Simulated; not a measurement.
# Ru3YbB2, PBE with spin-orbit coupling: a self-consistent calculation at fixed positions

Program: an electronic-structure code (development build), plane waves with its own PAW datasets. The cell is a known structure type with other elements put in, then strained and with its atoms displaced. It was generated, and needn't be a real material.

## Input

Lengths are in Å, energies in eV and positions fractional. Keys for the starting density, mixing and convergence are left out.

```yaml
crystal:
  lattice:
    - [5.263025, -0.052605, 0.012641]
    - [-2.67707, 4.69048, 0.099402]
    - [0.007658, 0.073957, 3.169623]
  atoms:
    - { symbol: Ru, position: [0.506331, 0.008442, 0.526413], spin: 2, spin_axis: [0.00242, 0.02333, 0.99972] }
    - { symbol: Ru, position: [0.518763, 0.492839, 0.498606], spin: 2, spin_axis: [0.00242, 0.02333, 0.99972] }
    - { symbol: Ru, position: [0.008295, 0.5317, 0.50023], spin: 2, spin_axis: [0.00242, 0.02333, 0.99972] }
    - { symbol: Yb, position: [0.998646, 0.007718, 0.00618], spin: 1, spin_axis: [0.00242, 0.02333, 0.99972] }
    - { symbol: B, position: [0.361353, 0.684906, 0.030843] }
    - { symbol: B, position: [0.660251, 0.345032, 0.999993] }
kpoints:
  mp_grid: { grid: [4, 4, 6], shift: [0.5, 0.0, 0.5] }
magnetization:
  noncollinear: true
  spin_orbit: true
scf:
  occupations: { method: fermi_dirac }
hamiltonian:
  pseudopotentials: { kind: paw_fr }
  xc: pbe
basis:
  ecutwfc: 420
```

## Result

- Free energy: -31765.2088 eV per cell, -5294.2015 eV per atom (its zero depends on the PAW datasets)
- Energy extrapolated to zero smearing: -31765.0669 eV per cell
- Valence electrons: 78
- k-points at the start of the run: 96
- Spin: spinor wavefunctions, with every site's spin moment under 0.01 μB

Electrons near each atom are the smooth valence density's integral over a sphere (radii in Å: Ru 1.40, Yb 1.40, B 1.15). The spheres may overlap, only waves up to 11 Å⁻¹ are summed, and the values aren't ionic charges.

| Atom | Electrons |
|---|---|
| Ru 1 | 15.56 |
| Ru 2 | 15.70 |
| Ru 3 | 15.53 |
| Yb 4 | 22.11 |
| B 5 | 3.05 |
| B 6 | 3.24 |

Long-wave Fourier components of the smooth valence density, as its integral over the cell times exp(-iG·r), in electrons:

| h k l | d, Å | Re | Im |
|---|---|---|---|
| 0 1 0 | 4.660 | 5.36 | 0.50 |
| 1 -1 0 | 4.622 | 5.31 | -3.04 |
| 1 0 0 | 4.544 | 4.75 | 1.69 |
| 0 0 1 | 3.167 | -10.4 | 0.65 |
| 1 -2 0 | 2.699 | 8.34 | 6.09 |
| 0 1 1 | 2.677 | 22.9 | -0.52 |
| 1 1 0 | 2.652 | 8.86 | 1.33 |
| 1 -1 -1 | 2.635 | 22.2 | 5.53 |
| 1 0 1 | 2.632 | 21.8 | -2.41 |
| 2 -1 0 | 2.631 | 8.88 | 2.28 |
| 1 -1 1 | 2.591 | 22.4 | 1.54 |
| 1 0 -1 | 2.566 | 21.8 | 1.09 |
| 0 1 -1 | 2.565 | 21.6 | -2.43 |
| 0 2 0 | 2.330 | 33.8 | -4.02 |

This state isn't known to be the ground state.
